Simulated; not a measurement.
# Bi4Te2O10, PBE: a self-consistent calculation at fixed positions

Program: an electronic-structure code (development build), plane waves with its own PAW datasets. The cell is a known structure type with other elements put in, then strained and with its atoms displaced. It was generated, and needn't be a real material.

## Input

Lengths are in Å, energies in eV and positions fractional. Keys for the starting density, mixing and convergence are left out.

```yaml
crystal:
  lattice:
    - [0.004776, 5.744471, 0.032862]
    - [6.55227, -2.866761, 0.014259]
    - [-2.394917, 2.834319, -6.235982]
  atoms:
    - { symbol: Bi, position: [0.315558, 0.406479, 0.833393] }
    - { symbol: Bi, position: [0.291827, 0.900165, 0.340806] }
    - { symbol: Bi, position: [0.592432, 0.035798, 0.810835] }
    - { symbol: Bi, position: [0.607031, 0.52961, 0.300902] }
    - { symbol: Te, position: [0.997719, 0.717045, 0.804968] }
    - { symbol: Te, position: [0.945502, 0.210945, 0.33889] }
    - { symbol: O, position: [0.705385, 0.5197, 0.952402] }
    - { symbol: O, position: [0.878346, 0.019749, 0.456752] }
    - { symbol: O, position: [0.247995, 0.903038, 0.658542] }
    - { symbol: O, position: [0.965481, 0.44145, 0.189667] }
    - { symbol: O, position: [0.069608, 0.462804, 0.570631] }
    - { symbol: O, position: [0.794865, 0.97345, 0.060848] }
    - { symbol: O, position: [0.577948, 0.231366, 0.439802] }
    - { symbol: O, position: [0.205062, 0.726928, 0.955161] }
    - { symbol: O, position: [0.311005, 0.207293, 0.170135] }
    - { symbol: O, position: [0.737026, 0.72827, 0.67436] }
kpoints:
  mp_grid: { grid: [4, 3, 3], shift: [0.5, 0.0, 0.0] }
magnetization:
  spin_polarized: false
scf:
  occupations: { method: fermi_dirac }
  lower_state_search: "off"
hamiltonian:
  pseudopotentials: { kind: paw }
  xc: pbe
basis:
  ecutwfc: 420
```

## Result

- Free energy: -69206.8654 eV per cell, -4325.4291 eV per atom (its zero depends on the PAW datasets)
- Energy extrapolated to zero smearing: -69206.7821 eV per cell
- Valence electrons: 152
- k-points at the start of the run: 18
- Spin: not polarised

Electrons near each atom are the smooth valence density's integral over a sphere (radii in Å: Bi 1.40, Te 1.40, O 0.95). The spheres may overlap, only waves up to 11 Å⁻¹ are summed, and the values aren't ionic charges.

| Atom | Electrons |
|---|---|
| Bi 1 | 12.56 |
| Bi 2 | 12.65 |
| Bi 3 | 12.60 |
| Bi 4 | 12.69 |
| Te 5 | 15.09 |
| Te 6 | 15.07 |
| O 7 | 5.66 |
| O 8 | 5.81 |
| O 9 | 5.79 |
| O 10 | 5.59 |
| O 11 | 5.86 |
| O 12 | 5.57 |
| O 13 | 5.69 |
| O 14 | 5.75 |
| O 15 | 5.69 |
| O 16 | 5.61 |

Long-wave Fourier components of the smooth valence density, as its integral over the cell times exp(-iG·r), in electrons:

| h k l | d, Å | Re | Im |
|---|---|---|---|
| 0 0 1 | 6.241 | -2.85 | 0.69 |
| 0 1 0 | 6.109 | 0.11 | 1.03 |
| 0 1 -1 | 5.467 | 13.7 | 9.71 |
| 1 0 0 | 5.101 | 6.97 | 1.79 |
| 1 -1 1 | 5.069 | 9.63 | -8.00 |
| 1 -1 0 | 4.575 | -6.71 | -6.88 |
| 1 0 1 | 4.537 | 0.64 | -3.11 |
| 0 1 1 | 3.740 | -29.9 | 6.38 |
| 1 0 -1 | 3.544 | -8.25 | -0.57 |
| 1 -1 2 | 3.505 | -0.47 | 3.50 |
| 1 1 0 | 3.478 | 0.57 | 4.86 |
| 1 -2 1 | 3.474 | 4.85 | 3.87 |
| 0 1 -2 | 3.306 | -0.33 | -3.43 |
| 0 2 -1 | 3.247 | 4.65 | 0.35 |

This state isn't known to be the ground state.
